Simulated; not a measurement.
# S3HgO, r2SCAN with spin-orbit coupling: a self-consistent calculation at fixed positions

Program: an electronic-structure code (development build), plane waves with its own PAW datasets. The cell is a known structure type with other elements put in, at an estimated volume. It was generated, and needn't be a real material.

## Input

Lengths are in Å, energies in eV and positions fractional. Keys for the starting density, mixing and convergence are left out.

```yaml
crystal:
  lattice:
    - [4.481802, 0.0, 0.0]
    - [0.0, 4.481802, 0.0]
    - [0.0, 0.0, 4.481802]
  atoms:
    - { symbol: S, position: [0.5, 0.0, 0.0] }
    - { symbol: S, position: [0.0, 0.5, 0.0] }
    - { symbol: S, position: [0.0, 0.0, 0.5] }
    - { symbol: Hg, position: [0.5, 0.5, 0.5] }
    - { symbol: O, position: [0.0, 0.0, 0.0] }
kpoints:
  mp_grid: { grid: [4, 4, 4], shift: [0.0, 0.0, 0.0] }
magnetization:
  noncollinear: true
  spin_orbit: true
scf:
  occupations: { method: fermi_dirac }
hamiltonian:
  pseudopotentials: { kind: paw_fr }
  xc: r2scan
basis:
  ecutwfc: 500
```

## Result

- Free energy: -17080.8362 eV per cell, -3416.1672 eV per atom (its zero depends on the PAW datasets)
- Energy extrapolated to zero smearing: -17080.7558 eV per cell
- Valence electrons: 44
- k-points at the start of the run: 10
- Spin: spinor wavefunctions, with every site's spin moment under 0.01 μB

Electrons near each atom are the smooth valence density's integral over a sphere (radii in Å: S 1.32, Hg 1.40, O 0.95). The spheres may overlap, only waves up to 11 Å⁻¹ are summed, and the values aren't ionic charges.

| Atom | Electrons |
|---|---|
| S 1 | 4.94 |
| S 2 | 4.94 |
| S 3 | 4.94 |
| Hg 4 | 18.28 |
| O 5 | 5.42 |

Long-wave Fourier components of the smooth valence density, as its integral over the cell times exp(-iG·r), in electrons:

| h k l | d, Å | Re | Im |
|---|---|---|---|
| 0 0 1 | 4.482 | -6.74 | 0.00 |
| 0 1 0 | 4.482 | -6.74 | 0.00 |
| 1 0 0 | 4.482 | -6.74 | 0.00 |
| 0 1 1 | 3.169 | 14.6 | 0.00 |
| 0 1 -1 | 3.169 | 14.6 | 0.00 |
| 1 0 1 | 3.169 | 14.6 | 0.00 |
| 1 0 -1 | 3.169 | 14.6 | 0.00 |
| 1 1 0 | 3.169 | 14.6 | 0.00 |
| 1 -1 0 | 3.169 | 14.6 | 0.00 |
| 1 1 1 | 2.588 | -12.5 | 0.00 |
| 1 1 -1 | 2.588 | -12.5 | 0.00 |
| 1 -1 1 | 2.588 | -12.5 | 0.00 |
| 1 -1 -1 | 2.588 | -12.5 | 0.00 |
| 0 0 2 | 2.241 | 16.3 | 0.00 |

A later search on this cell and these settings reached a lower state, so the state above isn't the ground state.
